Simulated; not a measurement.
# Ge4Zr2Be4, r2SCAN: a self-consistent calculation at fixed positions

Program: an electronic-structure code (development build), plane waves with its own PAW datasets. The cell is a known structure type with other elements put in, at an estimated volume, with no exact symmetry. It was generated, and needn't be a real material.

## Input

Lengths are in Å, energies in eV and positions fractional. Keys for the starting density, mixing and convergence are left out.

```yaml
crystal:
  lattice:
    - [3.92162018, -0.00520321, 0.00577406]
    - [-0.00520321, 3.90191332, 0.00732877]
    - [0.01424752, 0.01808465, 9.68996708]
  atoms:
    - { symbol: Ge, position: [0.276382, 0.254817, 0.370499] }
    - { symbol: Ge, position: [0.765816, 0.704751, 0.665539] }
    - { symbol: Zr, position: [0.27165, 0.223148, 0.730948] }
    - { symbol: Zr, position: [0.775014, 0.732152, 0.256968] }
    - { symbol: Be, position: [0.263731, 0.297889, 0.070543] }
    - { symbol: Be, position: [0.731934, 0.715984, 0.885859] }
    - { symbol: Ge, position: [0.760975, 0.270371, 0.984415] }
    - { symbol: Ge, position: [0.202819, 0.761112, 0.984247] }
    - { symbol: Be, position: [0.759412, 0.245656, 0.503624] }
    - { symbol: Be, position: [0.210187, 0.790273, 0.512992] }
kpoints:
  mp_grid: { grid: [5, 5, 2], shift: [0.5, 0.0, 0.0] }
magnetization:
  spin_polarized: false
scf:
  occupations: { method: fermi_dirac }
  lower_state_search: "off"
hamiltonian:
  pseudopotentials: { kind: paw }
  xc: r2scan
basis:
  ecutwfc: 500
```

## Result

- Free energy: -25973.0940 eV per cell, -2597.3094 eV per atom (its zero depends on the PAW datasets)
- Energy extrapolated to zero smearing: -25973.0083 eV per cell
- Valence electrons: 88
- k-points at the start of the run: 26
- Spin: not polarised

Electrons near each atom are the smooth valence density's integral over a sphere (radii in Å: Ge 1.40, Zr 1.40, Be 1.31). The spheres may overlap, only waves up to 11 Å⁻¹ are summed, and the values aren't ionic charges.

| Atom | Electrons |
|---|---|
| Ge 1 | 13.18 |
| Ge 2 | 13.35 |
| Zr 3 | 9.96 |
| Zr 4 | 9.78 |
| Be 5 | 2.55 |
| Be 6 | 2.78 |
| Ge 7 | 13.53 |
| Ge 8 | 13.54 |
| Be 9 | 1.90 |
| Be 10 | 1.92 |

Long-wave Fourier components of the smooth valence density, as its integral over the cell times exp(-iG·r), in electrons:

| h k l | d, Å | Re | Im |
|---|---|---|---|
| 0 0 1 | 9.690 | 8.27 | 4.99 |
| 0 0 2 | 4.845 | 3.02 | 4.87 |
| 1 0 0 | 3.922 | 3.53 | 0.55 |
| 0 1 0 | 3.902 | -3.93 | -0.33 |
| 1 0 1 | 3.639 | 0.34 | 3.13 |
| 1 0 -1 | 3.631 | 7.99 | 2.22 |
| 0 1 1 | 3.624 | -3.33 | 2.27 |
| 0 1 -1 | 3.615 | 4.01 | 3.06 |
| 0 0 3 | 3.230 | 38.9 | 0.03 |
| 1 0 2 | 3.053 | 18.0 | -5.77 |
| 0 1 2 | 3.045 | 15.4 | -2.85 |
| 1 0 -2 | 3.044 | -11.8 | -2.68 |
| 0 1 -2 | 3.033 | -14.4 | -6.13 |
| 1 -1 0 | 2.770 | 10.1 | -11.9 |

This state isn't known to be the ground state.
